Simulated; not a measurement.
# F6SnCu, r2SCAN +U with spin-orbit coupling: a self-consistent calculation at fixed positions

Program: an electronic-structure code (development build), plane waves with its own PAW datasets. The cell is strained, with displaced atoms. It was generated, and needn't be a real material.

## Input

Lengths are in Å, energies in eV and positions fractional. Keys for the starting density, mixing and convergence are left out.

```yaml
crystal:
  lattice:
    - [3.029866, 1.510688, 4.301496]
    - [-2.281029, 4.592442, -0.001281]
    - [-2.509981, 1.51261, 4.297725]
  atoms:
    - { symbol: F, position: [0.746235, 0.244087, 0.115084] }
    - { symbol: F, position: [0.248342, 0.746412, 0.888111] }
    - { symbol: F, position: [0.734139, 0.602971, 0.525873] }
    - { symbol: F, position: [0.263105, 0.381461, 0.474022] }
    - { symbol: Sn, position: [0.504176, 0.489338, 0.017985] }
    - { symbol: Cu, position: [0.986959, 0.992231, 0.00417], spin: 1, spin_axis: [0.5535, 0.27597, 0.7858] }
    - { symbol: F, position: [0.25433, 0.141931, 0.093445] }
    - { symbol: F, position: [0.734429, 0.855573, 0.897603] }
kpoints:
  mp_grid: { grid: [4, 4, 5], shift: [0.0, 0.5, 0.5] }
magnetization:
  noncollinear: true
  spin_orbit: true
scf:
  occupations: { method: fermi_dirac }
hamiltonian:
  pseudopotentials: { kind: paw_fr }
  xc: r2scan
  hubbard:
    projectors: all-electron-ortho-atomic
    sites: [{ species: Cu, l: d, u: 4.79, j: 0.62 }]
basis:
  ecutwfc: 500
```

## Result

- Free energy: -17517.0995 eV per cell, -2189.6374 eV per atom (its zero depends on the PAW datasets)
- Energy extrapolated to zero smearing: -17517.0995 eV per cell
- Valence electrons: 75
- k-points at the start of the run: 80
- Spin: spinor wavefunctions
- Total spin moment of the cell: about (0.6, 0.3, 0.8) μB

Electrons near each atom are the smooth valence density's integral over a sphere (radii in Å: F 0.96, Sn 1.40, Cu 1.40). The spheres may overlap, only waves up to 11 Å⁻¹ are summed, and the values aren't ionic charges. The spin moments are the program's own, under a smooth weight round each atom that overlaps its neighbours', so an atom can show some of a neighbour's spin and they needn't add up to the total.

| Atom | Electrons | Spin moment (x, y, z), μB |
|---|---|---|
| F 1 | 6.82 | 0.04, 0.02, 0.06 |
| F 2 | 6.76 | 0.04, 0.02, 0.06 |
| F 3 | 6.75 | 0.00, 0.00, 0.01 |
| F 4 | 6.80 | 0.00, 0.00, 0.01 |
| Sn 5 | 13.00 | 0.01, 0.00, 0.01 |
| Cu 6 | 18.56 | 0.47, 0.24, 0.67 |
| F 7 | 6.77 | 0.03, 0.02, 0.05 |
| F 8 | 6.81 | 0.04, 0.02, 0.05 |

Eigenvalues of the Hubbard occupation matrices (spin and orbital together):

- Cu 6 3d: 0.15 0.99 0.99 0.99 0.99 0.99 0.99 0.99 1.00 1.00

Long-wave Fourier components of the smooth valence density, as its integral over the cell times exp(-iG·r), in electrons:

| h k l | d, Å | Re | Im |
|---|---|---|---|
| 1 0 0 | 4.659 | 3.94 | 1.53 |
| 0 1 0 | 4.332 | 4.34 | -0.27 |
| 1 0 1 | 4.299 | 5.57 | 1.75 |
| 0 1 1 | 4.235 | 6.94 | 1.07 |
| 0 0 1 | 3.896 | 32.1 | -1.28 |
| 1 -1 0 | 3.738 | 30.1 | -0.31 |
| 1 1 1 | 3.733 | 30.2 | 0.94 |
| 1 1 0 | 2.804 | 17.2 | 1.90 |
| 1 -1 -1 | 2.754 | 15.1 | 1.33 |
| 2 0 1 | 2.727 | 15.7 | -0.11 |
| 1 -1 1 | 2.644 | 9.17 | -0.85 |
| 1 1 2 | 2.598 | 5.70 | -1.51 |
| 0 2 1 | 2.563 | 5.11 | 0.39 |
| 1 0 -1 | 2.427 | 7.31 | 0.72 |

This state isn't known to be the ground state.
